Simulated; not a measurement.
# Cu5Sr, PBE: a self-consistent calculation at fixed positions

Program: an electronic-structure code (development build), plane waves with its own PAW datasets. The cell is a slab in vacuum. It was generated, and needn't be a real material.

## Input

Lengths are in Å, energies in eV and positions fractional. Keys for the starting density, mixing and convergence are left out.

```yaml
crystal:
  lattice:
    - [4.086344, 0.0, 0.0]
    - [-0.086467, -5.184012, 0.0]
    - [0.0, 0.0, 15.759226]
  atoms:
    - { symbol: Cu, position: [0.998378, 0.436189, 0.14477] }
    - { symbol: Cu, position: [0.982699, 0.92984, 0.239637] }
    - { symbol: Sr, position: [0.997054, 0.925139, 0.046287] }
    - { symbol: Cu, position: [0.507629, 0.669794, 0.1901] }
    - { symbol: Cu, position: [0.463618, 0.188277, 0.198747] }
    - { symbol: Cu, position: [0.498697, 0.409105, 0.044443] }
kpoints:
  mp_grid: { grid: [5, 4, 1], shift: [0.0, 0.0, 0.0] }
magnetization:
  spin_polarized: false
scf:
  occupations: { method: fermi_dirac }
  lower_state_search: "off"
hamiltonian:
  pseudopotentials: { kind: paw }
  xc: pbe
basis:
  ecutwfc: 420
```

## Result

- Free energy: -36667.6944 eV per cell, -6111.2824 eV per atom (its zero depends on the PAW datasets)
- Energy extrapolated to zero smearing: -36667.6474 eV per cell
- Valence electrons: 105
- k-points at the start of the run: 11
- Spin: not polarised

Electrons near each atom are the smooth valence density's integral over a sphere (radii in Å: Cu 1.40, Sr 1.40). The spheres may overlap, only waves up to 11 Å⁻¹ are summed, and the values aren't ionic charges.

| Atom | Electrons |
|---|---|
| Cu 1 | 18.53 |
| Cu 2 | 18.28 |
| Sr 3 | 8.03 |
| Cu 4 | 18.49 |
| Cu 5 | 18.46 |
| Cu 6 | 18.32 |

Long-wave Fourier components of the smooth valence density, as the integral over the cell of the density times exp(-iG·r), in electrons:

| h k l | d, Å | Re | Im |
|---|---|---|---|
| 0 0 1 | 15.759 | 52.8 | -76.8 |
| 0 0 2 | 7.880 | -27.7 | -57.8 |
| 0 0 3 | 5.253 | -32.8 | 8.60 |
| 0 1 0 | 5.184 | -10.3 | -6.35 |
| 0 1 1 | 4.924 | -18.2 | -8.31 |
| 0 1 -1 | 4.924 | -16.8 | -9.66 |
| 0 1 2 | 4.331 | -25.0 | 9.66 |
| 0 1 -2 | 4.331 | -9.64 | -27.5 |
| 1 0 0 | 4.086 | -9.81 | -1.00 |
| 1 0 1 | 3.955 | -10.6 | 3.16 |
| 1 0 -1 | 3.955 | -8.81 | -4.51 |
| 0 0 4 | 3.940 | 16.3 | 23.3 |
| 0 1 3 | 3.690 | -4.26 | 25.6 |
| 0 1 -3 | 3.690 | 17.7 | -26.2 |

This state isn't known to be the ground state.
